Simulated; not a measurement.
# Rh3Se8, a composed functional: a self-consistent calculation at fixed positions

Program: an electronic-structure code (development build), plane waves with its own PAW datasets. The cell matches entry 9008145 of the Crystallography Open Database, at 1.008 times its volume per atom.

## Input

Lengths are in Å, energies in eV and positions fractional. Keys for the starting density, mixing and convergence are left out.

```yaml
crystal:
  lattice:
    - [5.98095098, 0.0, 0.0]
    - [-0.07619576, 5.98046968, 0.0]
    - [-0.07619576, -0.07717841, 5.97996833]
  atoms:
    - { symbol: Rh, position: [0.0, 0.5, 0.5] }
    - { symbol: Rh, position: [0.5, 0.0, 0.5] }
    - { symbol: Rh, position: [0.5, 0.5, 0.0] }
    - { symbol: Se, position: [0.3816, 0.3816, 0.3816] }
    - { symbol: Se, position: [0.6184, 0.6184, 0.6184] }
    - { symbol: Se, position: [0.8877, 0.1166, 0.6204] }
    - { symbol: Se, position: [0.6204, 0.8877, 0.1166] }
    - { symbol: Se, position: [0.1166, 0.6204, 0.8877] }
    - { symbol: Se, position: [0.1123, 0.8834, 0.3796] }
    - { symbol: Se, position: [0.3796, 0.1123, 0.8834] }
    - { symbol: Se, position: [0.8834, 0.3796, 0.1123] }
kpoints:
  mp_grid: { grid: [3, 3, 3], shift: [0.5, 0.5, 0.5] }
magnetization:
  spin_polarized: false
scf:
  occupations: { method: fermi_dirac }
  lower_state_search: "off"
hamiltonian:
  pseudopotentials: { kind: paw }
  xc: { exchange: { pbe: 0.46, slater: 0.54 }, correlation: pbe }
total_charge: 2
basis:
  ecutwfc: 420
```

## Result

- Free energy: -62172.8853 eV per cell, -5652.0805 eV per atom (its zero depends on the PAW datasets)
- Energy extrapolated to zero smearing: -62172.8176 eV per cell
- Valence electrons: 177
- k-points at the start of the run: 6
- Spin: not polarised

Electrons near each atom are the smooth valence density's integral over a sphere (radii in Å: Rh 1.40, Se 1.40). The spheres may overlap, only waves up to 11 Å⁻¹ are summed, and the values aren't ionic charges.

| Atom | Electrons |
|---|---|
| Rh 1 | 16.32 |
| Rh 2 | 16.32 |
| Rh 3 | 16.32 |
| Se 4 | 14.99 |
| Se 5 | 14.99 |
| Se 6 | 14.88 |
| Se 7 | 14.88 |
| Se 8 | 14.88 |
| Se 9 | 14.88 |
| Se 10 | 14.88 |
| Se 11 | 14.88 |

Long-wave Fourier components of the smooth valence density, as its integral over the cell times exp(-iG·r), in electrons:

| h k l | d, Å | Re | Im |
|---|---|---|---|
| 0 1 0 | 5.980 | -13.6 | 0.00 |
| 1 0 0 | 5.980 | -13.6 | 0.00 |
| 0 0 1 | 5.980 | -13.6 | 0.00 |
| 1 -1 0 | 4.256 | -12.7 | 0.00 |
| 0 1 -1 | 4.256 | -12.7 | 0.00 |
| 1 0 -1 | 4.256 | -12.7 | 0.00 |
| 0 1 1 | 4.202 | -13.0 | 0.00 |
| 1 0 1 | 4.202 | -13.0 | 0.00 |
| 1 1 0 | 4.202 | -13.0 | 0.00 |
| 1 -1 -1 | 3.467 | -3.55 | 0.00 |
| 1 1 -1 | 3.467 | -3.55 | 0.00 |
| 1 -1 1 | 3.467 | -3.55 | 0.00 |
| 1 1 1 | 3.409 | 0.07 | 0.00 |
| 0 2 0 | 2.990 | 40.6 | 0.00 |

This state isn't known to be the ground state.
